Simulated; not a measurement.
# Co6Ho4Ce2, r2SCAN: a self-consistent calculation at fixed positions

Program: an electronic-structure code (development build), plane waves with its own PAW datasets. The cell is a known structure type with other elements put in, at an estimated volume. It was generated, and needn't be a real material.

## Input

Lengths are in Å, energies in eV and positions fractional. Keys for the starting density, mixing and convergence are left out.

```yaml
crystal:
  lattice:
    - [0.0, 10.50911883, 0.0]
    - [-3.03372108, 5.25455942, 3.37006856]
    - [3.03372108, 5.25455942, 3.37006856]
  atoms:
    - { symbol: Co, position: [0.25, 0.25, 0.25], spin: 3.0 }
    - { symbol: Co, position: [0.75, 0.75, 0.75], spin: 3.0 }
    - { symbol: Co, position: [0.0, 0.0, 0.5], spin: 3.0 }
    - { symbol: Co, position: [0.5, 0.5, 0.0], spin: 3.0 }
    - { symbol: Co, position: [0.0, 0.5, 0.0], spin: 3.0 }
    - { symbol: Co, position: [0.5, 0.0, 0.5], spin: 3.0 }
    - { symbol: Ho, position: [0.33335, 5.0e-05, 0.99995], spin: 4.0 }
    - { symbol: Ho, position: [0.83335, 0.50005, 0.49995], spin: 4.0 }
    - { symbol: Ho, position: [0.16665, 0.50005, 0.49995], spin: 4.0 }
    - { symbol: Ho, position: [0.66665, 5.0e-05, 0.99995], spin: 4.0 }
    - { symbol: Ce, position: [0.0, 0.0, 0.0], spin: 1.0 }
    - { symbol: Ce, position: [0.5, 0.5, 0.5], spin: 1.0 }
kpoints:
  mp_grid: { grid: [3, 4, 4], shift: [0.0, 0.5, 0.5] }
magnetization:
  spin_polarized: true
scf:
  occupations: { method: fermi_dirac }
hamiltonian:
  pseudopotentials: { kind: paw }
  xc: r2scan
basis:
  ecutwfc: 500
```

## Result

- Free energy: -89290.1590 eV per cell, -7440.8466 eV per atom (its zero depends on the PAW datasets)
- Energy extrapolated to zero smearing: -89290.0176 eV per cell
- Valence electrons: 210
- k-points at the start of the run: 24 (the crystal's symmetry wasn't imposed)
- Spin: collinear

Electrons near each atom are the smooth valence density's integral over a sphere (radii in Å: Co 1.39, Ho 1.40, Ce 1.40). The spheres may overlap, only waves up to 11 Å⁻¹ are summed, and the values aren't ionic charges. The spin moments are the program's own, from other spheres that don't overlap.

| Atom | Electrons | Spin moment, μB |
|---|---|---|
| Co 1 | 16.96 | 0.43 |
| Co 2 | 16.96 | 0.43 |
| Co 3 | 16.96 | 0.45 |
| Co 4 | 16.96 | 0.48 |
| Co 5 | 16.95 | 0.48 |
| Co 6 | 16.95 | 0.44 |
| Ho 7 | 19.58 | 3.87 |
| Ho 8 | 19.58 | 3.87 |
| Ho 9 | 19.58 | 3.87 |
| Ho 10 | 19.58 | 3.87 |
| Ce 11 | 9.27 | 0.97 |
| Ce 12 | 9.27 | 0.97 |

Long-wave Fourier components of the smooth valence density, as its integral over the cell times exp(-iG·r), in electrons:

| h k l | d, Å | Re | Im |
|---|---|---|---|
| 2 1 1 | 5.255 | -49.2 | 0.00 |
| 1 1 0 | 5.255 | -49.3 | 0.01 |
| 1 0 1 | 5.255 | -49.3 | -0.01 |
| 0 1 1 | 3.370 | -11.6 | 0.00 |
| 3 2 1 | 3.034 | 38.0 | -0.02 |
| 3 1 2 | 3.034 | 38.0 | 0.02 |
| 0 1 -1 | 3.034 | 38.0 | -0.03 |
| 2 2 2 | 2.837 | 6.88 | 0.00 |
| 2 0 0 | 2.837 | 6.88 | 0.00 |
| 1 1 2 | 2.837 | 6.86 | -0.01 |
| 1 2 1 | 2.837 | 6.88 | 0.01 |
| 1 0 -1 | 2.837 | 6.87 | 0.01 |
| 1 -1 0 | 2.837 | 6.87 | -0.01 |
| 4 2 2 | 2.627 | 53.0 | 0.00 |

This state isn't known to be the ground state. An open f shell has many self-consistent states, and a run often ends in a higher one.
